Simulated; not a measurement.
# V4O8, r2SCAN: a self-consistent calculation at fixed positions

Program: an electronic-structure code (development build), plane waves with its own PAW datasets. The cell is a slab in vacuum. It was generated, and needn't be a real material.

## Input

Lengths are in Å, energies in eV and positions fractional. Keys for the starting density, mixing and convergence are left out.

```yaml
crystal:
  lattice:
    - [5.111421, 0.0, 0.0]
    - [2.257702, -4.733068, 0.0]
    - [0.0, 0.0, 21.01784994]
  atoms:
    - { symbol: V, position: [0.250335, 0.777408, 0.43647968] }
    - { symbol: V, position: [0.738876, 0.740484, 0.5475918] }
    - { symbol: V, position: [0.770647, 0.185808, 0.4536211] }
    - { symbol: V, position: [0.220737, 0.270389, 0.56061069] }
    - { symbol: O, position: [0.104585, 0.081237, 0.48808473] }
    - { symbol: O, position: [0.882712, 0.379475, 0.59558185] }
    - { symbol: O, position: [0.910288, 0.888978, 0.41218532] }
    - { symbol: O, position: [0.109751, 0.601633, 0.50904713] }
    - { symbol: O, position: [0.392575, 0.876288, 0.59556185] }
    - { symbol: O, position: [0.555992, 0.628308, 0.48915463] }
    - { symbol: O, position: [0.571745, 0.090996, 0.51799534] }
    - { symbol: O, position: [0.424069, 0.403827, 0.40441815] }
kpoints:
  mp_grid: { grid: [4, 4, 1], shift: [0.0, 0.5, 0.0] }
magnetization:
  spin_polarized: false
scf:
  occupations: { method: fermi_dirac, width: 0.0789 }
  lower_state_search: "off"
hamiltonian:
  pseudopotentials: { kind: paw }
  xc: r2scan
efield:
  axis: 3
  dipole_correction: true
basis:
  ecutwfc: 500
```

## Result

- Free energy: -16218.5733 eV per cell, -1351.5478 eV per atom (its zero depends on the PAW datasets)
- Energy extrapolated to zero smearing: -16218.4442 eV per cell
- Valence electrons: 100
- k-points at the start of the run: 8
- Spin: not polarised

Electrons near each atom are the smooth valence density's integral over a sphere (radii in Å: V 1.40, O 0.95). The spheres may overlap, only waves up to 11 Å⁻¹ are summed, and the values aren't ionic charges.

| Atom | Electrons |
|---|---|
| V 1 | 14.24 |
| V 2 | 13.76 |
| V 3 | 14.19 |
| V 4 | 13.40 |
| O 5 | 5.90 |
| O 6 | 5.69 |
| O 7 | 5.95 |
| O 8 | 5.75 |
| O 9 | 5.60 |
| O 10 | 5.83 |
| O 11 | 5.90 |
| O 12 | 5.64 |

Long-wave Fourier components of the smooth valence density, as its integral over the cell times exp(-iG·r), in electrons:

| h k l | d, Å | Re | Im |
|---|---|---|---|
| 0 0 1 | 21.018 | -91.9 | 0.31 |
| 0 0 2 | 10.509 | 70.2 | -0.40 |
| 0 0 3 | 7.006 | -41.6 | 0.22 |
| 0 0 4 | 5.255 | 14.0 | 0.10 |
| 0 1 0 | 4.733 | 4.57 | 2.80 |
| 0 1 1 | 4.617 | -2.39 | -4.59 |
| 0 1 -1 | 4.617 | -6.64 | -0.78 |
| 1 0 0 | 4.613 | 0.44 | -1.78 |
| 1 0 1 | 4.506 | -1.07 | 1.23 |
| 1 0 -1 | 4.506 | 0.01 | 1.14 |
| 1 1 0 | 4.377 | 2.90 | -1.81 |
| 0 1 2 | 4.316 | 0.64 | 6.08 |
| 0 1 -2 | 4.316 | 7.93 | -1.36 |
| 1 1 1 | 4.285 | 8.37 | -15.2 |

This state isn't known to be the ground state.
